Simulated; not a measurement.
# Co4O8Cs4, PBE +U: a self-consistent calculation at fixed positions

Program: an electronic-structure code (development build), plane waves with its own PAW datasets. The cell is a known structure type with other elements put in, at an estimated volume. It was generated, and needn't be a real material.

## Input

Lengths are in Å, energies in eV and positions fractional. Keys for the starting density, mixing and convergence are left out.

```yaml
crystal:
  lattice:
    - [7.87653338, -6.13122302, 0.0]
    - [2.62551113, -6.13122302, -5.46227028]
    - [5.25102226, 0.0, -5.46227028]
  atoms:
    - { symbol: Co, position: [0.125, 0.875, 0.875], spin: 3.0 }
    - { symbol: Co, position: [0.625, 0.375, 0.375], spin: 3.0 }
    - { symbol: Co, position: [0.375, 0.625, 0.625], spin: 3.0 }
    - { symbol: Co, position: [0.875, 0.125, 0.125], spin: 3.0 }
    - { symbol: O, position: [0.4485, 0.3455, 0.6545] }
    - { symbol: O, position: [0.9485, 0.8455, 0.1545] }
    - { symbol: O, position: [0.3015, 0.9045, 0.5955] }
    - { symbol: O, position: [0.8015, 0.4045, 0.0955] }
    - { symbol: O, position: [0.0515, 0.1545, 0.8455] }
    - { symbol: O, position: [0.5515, 0.6545, 0.3455] }
    - { symbol: O, position: [0.1985, 0.5955, 0.9045] }
    - { symbol: O, position: [0.6985, 0.0955, 0.4045] }
    - { symbol: Cs, position: [0.4655, 0.8965, 0.8535] }
    - { symbol: Cs, position: [0.9655, 0.3965, 0.3535] }
    - { symbol: Cs, position: [0.0345, 0.6035, 0.6465] }
    - { symbol: Cs, position: [0.5345, 0.1035, 0.1465] }
kpoints:
  mp_grid: { grid: [3, 3, 3], shift: [0.5, 0.0, 0.5] }
magnetization:
  spin_polarized: true
scf:
  occupations: { method: fermi_dirac }
hamiltonian:
  pseudopotentials: { kind: paw }
  xc: pbe
  hubbard: { projectors: atomic, sites: [{ species: Co, l: d, u_eff: 1.32 }] }
basis:
  ecutwfc: 420
```

## Result

- Free energy: -47724.0752 eV per cell, -2982.7547 eV per atom (its zero depends on the PAW datasets)
- Energy extrapolated to zero smearing: -47724.0583 eV per cell
- Valence electrons: 152
- k-points at the start of the run: 14 (the crystal's symmetry wasn't imposed)
- Spin: collinear
- Total spin moment of the cell: about 0.0 μB

Electrons near each atom are the smooth valence density's integral over a sphere (radii in Å: Co 1.39, O 0.95, Cs 1.40). The spheres may overlap, only waves up to 11 Å⁻¹ are summed, and the values aren't ionic charges. The spin moments are the program's own, from other spheres that don't overlap.

| Atom | Electrons | Spin moment, μB |
|---|---|---|
| Co 1 | 17.55 | 1.52 |
| Co 2 | 17.55 | 1.52 |
| Co 3 | 17.55 | -1.52 |
| Co 4 | 17.55 | -1.52 |
| O 5 | 5.62 | 0.00 |
| O 6 | 5.62 | 0.00 |
| O 7 | 5.62 | 0.00 |
| O 8 | 5.62 | 0.00 |
| O 9 | 5.62 | 0.00 |
| O 10 | 5.62 | 0.00 |
| O 11 | 5.62 | 0.00 |
| O 12 | 5.62 | 0.00 |
| Cs 13 | 6.71 | 0.00 |
| Cs 14 | 6.71 | 0.00 |
| Cs 15 | 6.71 | 0.00 |
| Cs 16 | 6.71 | 0.00 |

Long-wave Fourier components of the smooth valence density, as the integral over the cell of the density times exp(-iG·r), in electrons:

| h k l | d, Å | Re | Im |
|---|---|---|---|
| 1 1 0 | 6.131 | 57.1 | 0.00 |
| 1 0 1 | 4.827 | 84.6 | 0.00 |
| 2 1 1 | 4.827 | 84.6 | 0.00 |
| 1 0 -1 | 4.079 | -14.8 | 0.00 |
| 1 2 1 | 4.079 | 14.8 | 0.00 |
| 1 1 2 | 3.617 | 15.1 | 0.00 |
| 2 2 2 | 3.617 | -15.1 | 0.00 |
| 1 -1 0 | 3.617 | -15.1 | 0.00 |
| 2 0 0 | 3.617 | 15.1 | 0.00 |
| 0 1 -1 | 3.225 | 50.7 | 0.00 |
| 3 2 1 | 3.225 | 50.7 | 0.00 |
| 2 2 0 | 3.066 | 16.8 | 0.00 |
| 0 0 2 | 2.777 | -2.68 | 0.00 |
| 3 3 2 | 2.777 | 2.68 | 0.00 |

This state isn't known to be the ground state.
